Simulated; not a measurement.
# Ca2Sb2Cu2, revPBE: a self-consistent calculation at fixed positions

Program: an electronic-structure code (development build), plane waves with its own PAW datasets. The cell is strained, with displaced atoms. It was generated, and needn't be a real material.

## Input

Lengths are in Å, energies in eV and positions fractional. Keys for the starting density, mixing and convergence are left out.

```yaml
crystal:
  lattice:
    - [4.385003, -0.040871, -0.128724]
    - [-2.227897, 3.929309, 0.064208]
    - [-0.235585, -0.000325, 7.782705]
  atoms:
    - { symbol: Ca, position: [0.976952, 0.932522, 0.006552] }
    - { symbol: Ca, position: [0.047483, 0.014396, 0.479668] }
    - { symbol: Sb, position: [0.358574, 0.678462, 0.735065] }
    - { symbol: Sb, position: [0.663799, 0.308263, 0.256995] }
    - { symbol: Cu, position: [0.303623, 0.632185, 0.255727] }
    - { symbol: Cu, position: [0.69008, 0.4114, 0.722818] }
kpoints:
  mp_grid: { grid: [5, 5, 3], shift: [0.0, 0.5, 0.0] }
magnetization:
  spin_polarized: false
scf:
  occupations: { method: fermi_dirac, width: 0.0345 }
  lower_state_search: "off"
hamiltonian:
  pseudopotentials: { kind: paw }
  xc: revpbe
basis:
  ecutwfc: 420
```

## Result

- Free energy: -29882.0935 eV per cell, -4980.3489 eV per atom (its zero depends on the PAW datasets)
- Energy extrapolated to zero smearing: -29882.0934 eV per cell
- Valence electrons: 88
- k-points at the start of the run: 38
- Spin: not polarised

Electrons near each atom are the smooth valence density's integral over a sphere (radii in Å: Ca 1.40, Sb 1.40, Cu 1.40). The spheres may overlap, only waves up to 11 Å⁻¹ are summed, and the values aren't ionic charges.

| Atom | Electrons |
|---|---|
| Ca 1 | 8.45 |
| Ca 2 | 8.54 |
| Sb 3 | 13.37 |
| Sb 4 | 13.40 |
| Cu 5 | 18.63 |
| Cu 6 | 18.68 |

Long-wave Fourier components of the smooth valence density, as the integral over the cell of the density times exp(-iG·r), in electrons:

| h k l | d, Å | Re | Im |
|---|---|---|---|
| 0 0 1 | 7.772 | -5.59 | -1.76 |
| 0 1 0 | 3.908 | -20.2 | 5.21 |
| 0 0 2 | 3.886 | -39.1 | -4.13 |
| 1 -1 0 | 3.850 | -8.59 | -3.66 |
| 1 0 0 | 3.791 | -10.4 | -0.37 |
| 1 -1 -1 | 3.524 | -10.1 | -4.38 |
| 0 1 -1 | 3.493 | 1.51 | 8.03 |
| 0 1 1 | 3.490 | 3.80 | -0.59 |
| 1 0 -1 | 3.479 | 14.9 | 3.85 |
| 1 -1 1 | 3.381 | 12.8 | 6.60 |
| 1 0 1 | 3.339 | -10.6 | -1.47 |
| 1 -1 -2 | 2.809 | 31.2 | -4.14 |
| 1 0 -2 | 2.787 | 25.0 | -3.40 |
| 0 1 -2 | 2.757 | 37.6 | -5.93 |

This state isn't known to be the ground state.
